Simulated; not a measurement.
# Bi3GaF6, r2SCAN: a self-consistent calculation at fixed positions

Program: an electronic-structure code (development build), plane waves with its own PAW datasets. The cell is a known structure type with other elements put in, at an estimated volume. It was generated, and needn't be a real material.

## Input

Lengths are in Å, energies in eV and positions fractional. Keys for the starting density, mixing and convergence are left out.

```yaml
crystal:
  lattice:
    - [0.0, 4.227751, 4.227751]
    - [4.227751, 0.0, 4.227751]
    - [4.227751, 4.227751, 0.0]
  atoms:
    - { symbol: Bi, position: [0.25, 0.25, 0.25] }
    - { symbol: Bi, position: [0.75, 0.75, 0.75] }
    - { symbol: Bi, position: [0.0, 0.0, 0.0] }
    - { symbol: Ga, position: [0.5, 0.5, 0.5] }
    - { symbol: F, position: [0.7098, 0.2902, 0.2902] }
    - { symbol: F, position: [0.2902, 0.7098, 0.2902] }
    - { symbol: F, position: [0.2902, 0.7098, 0.7098] }
    - { symbol: F, position: [0.7098, 0.2902, 0.7098] }
    - { symbol: F, position: [0.2902, 0.2902, 0.7098] }
    - { symbol: F, position: [0.7098, 0.7098, 0.2902] }
kpoints:
  mp_grid: { grid: [4, 4, 4], shift: [0.0, 0.0, 0.0] }
magnetization:
  spin_polarized: false
scf:
  occupations: { method: fermi_dirac }
  lower_state_search: "off"
hamiltonian:
  pseudopotentials: { kind: paw }
  xc: r2scan
basis:
  ecutwfc: 500
```

## Result

- Free energy: -45878.9190 eV per cell, -4587.8919 eV per atom (its zero depends on the PAW datasets)
- Energy extrapolated to zero smearing: -45878.8382 eV per cell
- Valence electrons: 100
- k-points at the start of the run: 8
- Spin: not polarised

Electrons near each atom are the smooth valence density's integral over a sphere (radii in Å: Bi 1.40, Ga 1.40, F 0.96). The spheres may overlap, only waves up to 11 Å⁻¹ are summed, and the values aren't ionic charges.

| Atom | Electrons |
|---|---|
| Bi 1 | 12.63 |
| Bi 2 | 12.63 |
| Bi 3 | 12.54 |
| Ga 4 | 15.13 |
| F 5 | 6.82 |
| F 6 | 6.82 |
| F 7 | 6.82 |
| F 8 | 6.82 |
| F 9 | 6.82 |
| F 10 | 6.82 |

Long-wave Fourier components of the smooth valence density, as its integral over the cell times exp(-iG·r), in electrons:

| h k l | d, Å | Re | Im |
|---|---|---|---|
| 0 0 1 | 4.882 | -9.28 | 0.00 |
| 0 1 0 | 4.882 | -9.28 | 0.00 |
| 1 0 0 | 4.882 | -9.28 | 0.00 |
| 1 1 1 | 4.882 | -9.28 | 0.00 |
| 0 1 1 | 4.228 | 13.8 | 0.00 |
| 1 0 1 | 4.228 | 13.8 | 0.00 |
| 1 1 0 | 4.228 | 13.8 | 0.00 |
| 0 1 -1 | 2.990 | 24.1 | 0.00 |
| 1 0 -1 | 2.990 | 24.1 | 0.00 |
| 1 1 2 | 2.990 | 24.1 | 0.00 |
| 1 -1 0 | 2.990 | 24.1 | 0.00 |
| 1 2 1 | 2.990 | 24.1 | 0.00 |
| 2 1 1 | 2.990 | 24.1 | 0.00 |
| 0 1 2 | 2.549 | 0.10 | 0.00 |

This state isn't known to be the ground state.
